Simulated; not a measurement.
# Ga2Fe2Dy, PBE: a self-consistent calculation at fixed positions

Program: an electronic-structure code (development build), plane waves with its own PAW datasets. The cell is a known structure type with other elements put in, then strained and with its atoms displaced. It was generated, and needn't be a real material.

## Input

Lengths are in Å, energies in eV and positions fractional. Keys for the starting density, mixing and convergence are left out.

```yaml
crystal:
  lattice:
    - [0.000923, 3.932977, 0.002619]
    - [3.932939, 0.000923, -0.004688]
    - [1.973195, 1.963451, -5.264886]
  atoms:
    - { symbol: Ga, position: [0.387124, 0.370334, 0.211872] }
    - { symbol: Ga, position: [0.594224, 0.631595, 0.746675] }
    - { symbol: Fe, position: [0.721623, 0.279029, 0.49955] }
    - { symbol: Fe, position: [0.284303, 0.764404, 0.515481] }
    - { symbol: Dy, position: [0.007061, 0.029617, 0.021274] }
kpoints:
  mp_grid: { grid: [5, 5, 4], shift: [0.0, 0.5, 0.5] }
magnetization:
  spin_polarized: false
scf:
  occupations: { method: fermi_dirac }
  lower_state_search: "off"
hamiltonian:
  pseudopotentials: { kind: paw }
  xc: pbe
basis:
  ecutwfc: 420
```

## Result

- Free energy: -27128.4746 eV per cell, -5425.6949 eV per atom (its zero depends on the PAW datasets)
- Energy extrapolated to zero smearing: -27127.9950 eV per cell
- Valence electrons: 78
- k-points at the start of the run: 50
- Spin: not polarised

Electrons near each atom are the smooth valence density's integral over a sphere (radii in Å: Ga 1.40, Fe 1.40, Dy 1.40). The spheres may overlap, only waves up to 11 Å⁻¹ are summed, and the values aren't ionic charges.

| Atom | Electrons |
|---|---|
| Ga 1 | 12.45 |
| Ga 2 | 12.78 |
| Fe 3 | 15.79 |
| Fe 4 | 15.93 |
| Dy 5 | 17.94 |

Long-wave Fourier components of the smooth valence density, as its integral over the cell times exp(-iG·r), in electrons:

| h k l | d, Å | Re | Im |
|---|---|---|---|
| 0 0 1 | 5.264 | -9.34 | -0.57 |
| 0 1 1 | 3.687 | -2.48 | -6.56 |
| 1 0 0 | 3.686 | -6.62 | -1.51 |
| 1 0 1 | 3.683 | 6.79 | -5.59 |
| 0 1 0 | 3.681 | -0.74 | -2.45 |
| 1 1 1 | 2.782 | 7.31 | 3.27 |
| 1 -1 0 | 2.780 | 7.90 | 0.31 |
| 0 0 2 | 2.632 | 15.9 | -9.27 |
| 0 1 2 | 2.622 | 19.6 | -3.10 |
| 1 0 -1 | 2.620 | 23.1 | 0.49 |
| 1 0 2 | 2.617 | 14.9 | 0.62 |
| 0 1 -1 | 2.615 | 24.2 | -2.27 |
| 1 -1 -1 | 2.461 | 34.2 | 5.85 |
| 1 1 2 | 2.460 | 30.0 | -9.34 |

This state isn't known to be the ground state.
